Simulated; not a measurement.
# Ba2Ir2Mn8, PBE: a self-consistent calculation at fixed positions

Program: an electronic-structure code (development build), plane waves with its own PAW datasets. The cell is a known structure type with other elements put in, then strained and with its atoms displaced. It was generated, and needn't be a real material.

## Input

Lengths are in Å, energies in eV and positions fractional. Keys for the starting density, mixing and convergence are left out.

```yaml
crystal:
  lattice:
    - [7.711411, -0.039139, 0.02498]
    - [-0.019908, 3.936146, 0.043798]
    - [0.022854, 0.078777, 6.90674]
  atoms:
    - { symbol: Ba, position: [0.247217, 0.02399, 0.61797] }
    - { symbol: Ba, position: [0.754874, 0.960595, 0.393476] }
    - { symbol: Ir, position: [0.244075, 0.967131, 0.189336] }
    - { symbol: Ir, position: [0.76696, 0.980076, 0.819404] }
    - { symbol: Mn, position: [0.085042, 0.496845, 0.30029] }
    - { symbol: Mn, position: [0.42209, 0.495026, 0.278199] }
    - { symbol: Mn, position: [0.568631, 0.511847, 0.689143] }
    - { symbol: Mn, position: [0.936001, 0.495538, 0.690385] }
    - { symbol: Mn, position: [0.242122, 0.498107, 0.951068] }
    - { symbol: Mn, position: [0.74415, 0.478936, 0.052185] }
    - { symbol: Mn, position: [0.002643, 0.990635, 0.996076] }
    - { symbol: Mn, position: [0.489515, 0.003198, 0.001887] }
kpoints:
  mp_grid: { grid: [3, 5, 3], shift: [0.0, 0.0, 0.0] }
magnetization:
  spin_polarized: false
scf:
  occupations: { method: fermi_dirac }
  lower_state_search: "off"
hamiltonian:
  pseudopotentials: { kind: paw }
  xc: pbe
basis:
  ecutwfc: 420
```

## Result

- Free energy: -66948.9770 eV per cell, -5579.0814 eV per atom (its zero depends on the PAW datasets)
- Energy extrapolated to zero smearing: -66948.4923 eV per cell
- Valence electrons: 174
- k-points at the start of the run: 23
- Spin: not polarised

Electrons near each atom are the smooth valence density's integral over a sphere (radii in Å: Ba 1.40, Ir 1.40, Mn 1.40). The spheres may overlap, only waves up to 11 Å⁻¹ are summed, and the values aren't ionic charges.

| Atom | Electrons |
|---|---|
| Ba 1 | 7.57 |
| Ba 2 | 7.55 |
| Ir 3 | 16.50 |
| Ir 4 | 16.33 |
| Mn 5 | 14.64 |
| Mn 6 | 14.57 |
| Mn 7 | 14.30 |
| Mn 8 | 14.46 |
| Mn 9 | 14.55 |
| Mn 10 | 14.43 |
| Mn 11 | 15.00 |
| Mn 12 | 14.71 |

Long-wave Fourier components of the smooth valence density, as its integral over the cell times exp(-iG·r), in electrons:

| h k l | d, Å | Re | Im |
|---|---|---|---|
| 1 0 0 | 7.711 | 2.70 | -3.64 |
| 0 0 1 | 6.905 | 37.1 | -1.04 |
| 1 0 1 | 5.161 | -31.7 | 0.96 |
| 1 0 -1 | 5.127 | 30.3 | -4.04 |
| 0 1 0 | 3.935 | -13.4 | 3.24 |
| 2 0 0 | 3.856 | -5.83 | -0.11 |
| 1 -1 0 | 3.520 | 1.75 | 0.86 |
| 1 1 0 | 3.491 | 1.82 | 1.39 |
| 0 1 1 | 3.453 | 17.8 | 1.32 |
| 0 0 2 | 3.453 | -9.31 | -4.25 |
| 0 1 -1 | 3.386 | 16.8 | -1.46 |
| 2 0 1 | 3.376 | -11.7 | 4.74 |
| 2 0 -1 | 3.357 | -7.00 | -1.80 |
| 1 0 2 | 3.159 | 1.60 | 7.23 |

This state isn't known to be the ground state.
